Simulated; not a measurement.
# Ge6As6, a composed functional: a self-consistent calculation at fixed positions

Program: an electronic-structure code (development build), plane waves with its own PAW datasets. The cell is a known structure type with other elements put in, at an estimated volume. It was generated, and needn't be a real material.

## Input

Lengths are in Å, energies in eV and positions fractional. Keys for the starting density, mixing and convergence are left out.

```yaml
crystal:
  lattice:
    - [0.0, 3.75353, 0.0]
    - [7.847942, -1.876765, 0.0]
    - [1.851044, 0.0, -9.315162]
  atoms:
    - { symbol: Ge, position: [0.06997, 0.13994, 0.90662] }
    - { symbol: Ge, position: [0.93003, 0.86006, 0.09338] }
    - { symbol: Ge, position: [0.62714, 0.25428, 0.57236] }
    - { symbol: Ge, position: [0.37286, 0.74572, 0.42764] }
    - { symbol: Ge, position: [0.74777, 0.49554, 0.7139] }
    - { symbol: Ge, position: [0.25223, 0.50446, 0.2861] }
    - { symbol: As, position: [0.65278, 0.30556, 0.31262] }
    - { symbol: As, position: [0.34722, 0.69444, 0.68738] }
    - { symbol: As, position: [0.65959, 0.31918, 0.95299] }
    - { symbol: As, position: [0.34041, 0.68082, 0.04701] }
    - { symbol: As, position: [0.03478, 0.06956, 0.66513] }
    - { symbol: As, position: [0.96522, 0.93044, 0.33487] }
kpoints:
  mp_grid: { grid: [5, 3, 2], shift: [0.5, 0.0, 0.5] }
magnetization:
  spin_polarized: false
scf:
  occupations: { method: fermi_dirac }
  lower_state_search: "off"
hamiltonian:
  pseudopotentials: { kind: paw }
  xc:
    exchange: { pbe: { weight: 1.0, kappa: 0.918, mu: 0.1851 } }
    correlation: lda
basis:
  ecutwfc: 420
```

## Result

- Free energy: -55152.5464 eV per cell, -4596.0455 eV per atom (its zero depends on the PAW datasets)
- Energy extrapolated to zero smearing: -55152.5439 eV per cell
- Valence electrons: 174
- k-points at the start of the run: 15
- Spin: not polarised

Electrons near each atom are the smooth valence density's integral over a sphere (radii in Å: Ge 1.40, As 1.40). The spheres may overlap, only waves up to 11 Å⁻¹ are summed, and the values aren't ionic charges.

| Atom | Electrons |
|---|---|
| Ge 1 | 13.09 |
| Ge 2 | 13.09 |
| Ge 3 | 13.14 |
| Ge 4 | 13.14 |
| Ge 5 | 13.13 |
| Ge 6 | 13.13 |
| As 7 | 14.15 |
| As 8 | 14.15 |
| As 9 | 14.16 |
| As 10 | 14.16 |
| As 11 | 14.13 |
| As 12 | 14.13 |

Long-wave Fourier components of the smooth valence density, as its integral over the cell times exp(-iG·r), in electrons:

| h k l | d, Å | Re | Im |
|---|---|---|---|
| 0 0 1 | 9.315 | -5.88 | 0.00 |
| 0 1 0 | 7.697 | -6.14 | 0.00 |
| 0 1 1 | 6.599 | 16.1 | 0.00 |
| 0 1 -1 | 5.436 | -15.6 | 0.00 |
| 0 0 2 | 4.658 | -6.60 | 0.00 |
| 0 1 2 | 4.381 | 29.9 | 0.00 |
| 0 2 0 | 3.849 | -21.9 | 0.00 |
| 0 2 1 | 3.830 | 30.1 | 0.00 |
| 0 1 -2 | 3.680 | -4.33 | 0.00 |
| 1 0 0 | 3.647 | 1.08 | 0.00 |
| 1 -1 0 | 3.647 | 1.08 | 0.00 |
| 1 0 1 | 3.450 | 4.81 | 0.00 |
| 1 -1 -1 | 3.450 | 4.81 | 0.00 |
| 1 0 -1 | 3.344 | 17.9 | 0.00 |

This state isn't known to be the ground state.
